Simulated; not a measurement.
# Rb4Sn2As4P, PBE: a self-consistent calculation at fixed positions

Program: an electronic-structure code (development build), plane waves with its own PAW datasets. The cell is a crystal's, with a point defect. It was generated, and needn't be a real material.

## Input

Lengths are in Å, energies in eV and positions fractional. Keys for the starting density, mixing and convergence are left out.

```yaml
crystal:
  lattice:
    - [0.026714, 0.056833, 7.002859]
    - [7.210843, -3.790238, 3.497804]
    - [7.304907, 4.016659, -3.44403]
  atoms:
    - { symbol: Rb, position: [0.373832, 0.976656, 0.69729] }
    - { symbol: Rb, position: [0.664412, 0.987961, 0.294421] }
    - { symbol: Rb, position: [0.167774, 0.694961, 0.00558] }
    - { symbol: Rb, position: [0.851279, 0.30124, 0.990817] }
    - { symbol: Sn, position: [0.218924, 0.523743, 0.494855] }
    - { symbol: Sn, position: [0.746757, 0.504234, 0.494517] }
    - { symbol: As, position: [0.303574, 0.799118, 0.423869] }
    - { symbol: As, position: [0.717499, 0.191023, 0.600754] }
    - { symbol: As, position: [0.167438, 0.439402, 0.761872] }
    - { symbol: As, position: [0.785516, 0.599825, 0.203877] }
    - { symbol: P, position: [0.356615, 0.650322, 0.737716] }
kpoints:
  mp_grid: { grid: [4, 3, 3], shift: [0.0, 0.0, 0.0] }
magnetization:
  spin_polarized: false
scf:
  occupations: { method: fermi_dirac }
  lower_state_search: "off"
hamiltonian:
  pseudopotentials: { kind: paw }
  xc: pbe
total_charge: 1
basis:
  ecutwfc: 420
```

## Result

- Free energy: -45305.4317 eV per cell, -4118.6756 eV per atom (its zero depends on the PAW datasets)
- Energy extrapolated to zero smearing: -45305.3904 eV per cell
- Valence electrons: 128
- k-points at the start of the run: 19
- Spin: not polarised

Electrons near each atom are the smooth valence density's integral over a sphere (radii in Å: Rb 1.40, Sn 1.40, As 1.40, P 1.39). The spheres may overlap, only waves up to 11 Å⁻¹ are summed, and the values aren't ionic charges.

| Atom | Electrons |
|---|---|
| Rb 1 | 7.48 |
| Rb 2 | 7.44 |
| Rb 3 | 7.44 |
| Rb 4 | 7.49 |
| Sn 5 | 12.24 |
| Sn 6 | 12.20 |
| As 7 | 13.95 |
| As 8 | 13.78 |
| As 9 | 14.01 |
| As 10 | 13.89 |
| P 11 | 4.34 |

Long-wave Fourier components of the smooth valence density, as its integral over the cell times exp(-iG·r), in electrons:

| h k l | d, Å | Re | Im |
|---|---|---|---|
| 0 1 1 | 7.255 | 27.1 | -5.11 |
| 0 0 1 | 7.002 | -33.1 | 5.82 |
| 0 1 0 | 6.824 | -31.8 | 10.3 |
| 1 1 0 | 6.324 | 5.34 | -1.86 |
| 1 0 -1 | 6.289 | -8.05 | 2.50 |
| 1 0 0 | 5.270 | 1.27 | -0.05 |
| 1 1 -1 | 5.188 | 2.35 | -5.49 |
| 1 1 1 | 4.317 | -23.5 | 3.40 |
| 1 0 -2 | 4.250 | -17.7 | -1.32 |
| 1 -1 -1 | 4.212 | 33.7 | 7.27 |
| 1 2 0 | 4.190 | 23.5 | -0.13 |
| 0 1 2 | 4.177 | -22.8 | 0.87 |
| 0 2 1 | 4.064 | -23.7 | 2.82 |
| 1 2 1 | 3.993 | -1.87 | 0.74 |

This state isn't known to be the ground state.
